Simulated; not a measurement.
# Tm2Ge2Ti2, a composed functional: a self-consistent calculation at fixed positions

Program: an electronic-structure code (development build), plane waves with its own PAW datasets. The cell is a known structure type with other elements put in, then strained and with its atoms displaced. It was generated, and needn't be a real material.

## Input

Lengths are in Å, energies in eV and positions fractional. Keys for the starting density, mixing and convergence are left out.

```yaml
crystal:
  lattice:
    - [3.971174, 0.003635, -0.00347]
    - [0.003635, 4.025579, 0.002964]
    - [-0.006539, 0.005585, 7.517019]
  atoms:
    - { symbol: Tm, position: [0.221916, 0.263632, 0.665129] }
    - { symbol: Tm, position: [0.75723, 0.73976, 0.347893] }
    - { symbol: Ge, position: [0.233471, 0.248239, 0.252481] }
    - { symbol: Ge, position: [0.752345, 0.754543, 0.742031] }
    - { symbol: Ti, position: [0.755333, 0.261843, 0.999106] }
    - { symbol: Ti, position: [0.239468, 0.761162, 0.004173] }
kpoints:
  mp_grid: { grid: [5, 5, 3], shift: [0.0, 0.5, 0.0] }
magnetization:
  spin_polarized: false
scf:
  occupations: { method: fermi_dirac, width: 0.0132 }
  lower_state_search: "off"
hamiltonian:
  pseudopotentials: { kind: paw }
  xc: { exchange: { rpw86: 0.77, rpbe: 0.23 }, correlation: lda }
basis:
  ecutwfc: 420
```

## Result

- Free energy: -39888.1800 eV per cell, -6648.0300 eV per atom (its zero depends on the PAW datasets)
- Energy extrapolated to zero smearing: -39888.1694 eV per cell
- Valence electrons: 98
- k-points at the start of the run: 38
- Spin: not polarised

Electrons near each atom are the smooth valence density's integral over a sphere (radii in Å: Tm 1.40, Ge 1.40, Ti 1.40). The spheres may overlap, only waves up to 11 Å⁻¹ are summed, and the values aren't ionic charges.

| Atom | Electrons |
|---|---|
| Tm 1 | 21.00 |
| Tm 2 | 20.98 |
| Ge 3 | 13.27 |
| Ge 4 | 13.28 |
| Ti 5 | 10.95 |
| Ti 6 | 10.96 |

Long-wave Fourier components of the smooth valence density, as its integral over the cell times exp(-iG·r), in electrons:

| h k l | d, Å | Re | Im |
|---|---|---|---|
| 0 0 1 | 7.517 | -2.05 | 0.71 |
| 0 1 0 | 4.026 | -2.32 | 0.03 |
| 1 0 0 | 3.971 | 6.26 | 0.34 |
| 0 0 2 | 3.759 | -19.4 | 0.06 |
| 0 1 1 | 3.551 | 9.13 | -1.77 |
| 0 1 -1 | 3.546 | -6.45 | -1.37 |
| 1 0 -1 | 3.514 | -8.30 | -2.67 |
| 1 0 1 | 3.509 | 5.94 | -0.66 |
| 1 1 0 | 2.830 | -35.5 | -3.13 |
| 1 -1 0 | 2.825 | 35.0 | 2.05 |
| 0 1 2 | 2.749 | -24.8 | 2.40 |
| 0 1 -2 | 2.745 | 25.9 | 2.11 |
| 1 0 -2 | 2.732 | 24.1 | 3.79 |
| 1 0 2 | 2.727 | -27.9 | 0.47 |

This state isn't known to be the ground state.
